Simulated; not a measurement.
# GaO2Cu, PBE0: a self-consistent calculation at fixed positions

Program: an electronic-structure code (development build), plane waves with its own PAW datasets. The cell matches entry 1537363 of the Crystallography Open Database, at 0.975 times its volume per atom.

## Input

Lengths are in Å, energies in eV and positions fractional. Keys for the starting density, mixing and convergence are left out.

```yaml
crystal:
  lattice:
    - [5.91604587, 0.0, 0.0]
    - [5.15413929, 2.90420735, 0.0]
    - [5.15413929, 1.35216256, 2.57022742]
  atoms:
    - { symbol: Ga, position: [0.5, 0.5, 0.5], spin: 0.0 }
    - { symbol: O, position: [0.11, 0.11, 0.11], spin: 0.0 }
    - { symbol: O, position: [0.89, 0.89, 0.89], spin: 0.0 }
    - { symbol: Cu, position: [0.0, 0.0, 0.0], spin: 1.0 }
kpoints:
  mp_grid: { grid: [4, 4, 4], shift: [0, 0, 0] }
magnetization:
  spin_polarized: true
scf:
  occupations: { method: fermi_dirac }
hamiltonian:
  pseudopotentials: { kind: paw }
  xc: pbe0
basis:
  ecutwfc: 420
```

## Result

The hybrid ran on the mesh above. Its free energy and density were then corrected to a 7×7×7 mesh, by adding the change that a PBE run showed between the two meshes.

- Free energy: -11543.0031 eV per cell, -2885.7508 eV per atom (its zero depends on the PAW datasets)
- Valence electrons: 44
- k-points at the start of the run: 13
- Spin: collinear, with every site's spin moment under 0.01 μB

Electrons near each atom are the smooth valence density's integral over a sphere (radii in Å: Ga 1.40, O 0.95, Cu 1.40). The spheres may overlap, only waves up to 11 Å⁻¹ are summed, and the values aren't ionic charges.

| Atom | Electrons |
|---|---|
| Ga 1 | 12.94 |
| O 2 | 5.81 |
| O 3 | 5.81 |
| Cu 4 | 18.89 |

Long-wave Fourier components of the smooth valence density, as its integral over the cell times exp(-iG·r), in electrons:

| h k l | d, Å | Re | Im |
|---|---|---|---|
| 1 1 1 | 5.656 | 0.69 | 0.00 |
| 2 2 2 | 2.828 | 18.3 | 0.00 |
| 0 0 1 | 2.570 | 11.4 | 0.00 |
| 0 1 0 | 2.570 | 11.4 | 0.00 |
| 1 0 0 | 2.570 | 11.4 | 0.00 |
| 0 1 1 | 2.486 | 22.8 | 0.00 |
| 1 0 1 | 2.486 | 22.8 | 0.00 |
| 1 1 0 | 2.486 | 22.8 | 0.00 |
| 1 1 2 | 2.217 | 13.4 | 0.00 |
| 1 2 1 | 2.217 | 13.4 | 0.00 |
| 2 1 1 | 2.217 | 13.4 | 0.00 |
| 1 2 2 | 2.064 | -1.47 | 0.00 |
| 2 1 2 | 2.064 | -1.47 | 0.00 |
| 2 2 1 | 2.064 | -1.47 | 0.00 |

This state isn't known to be the ground state.
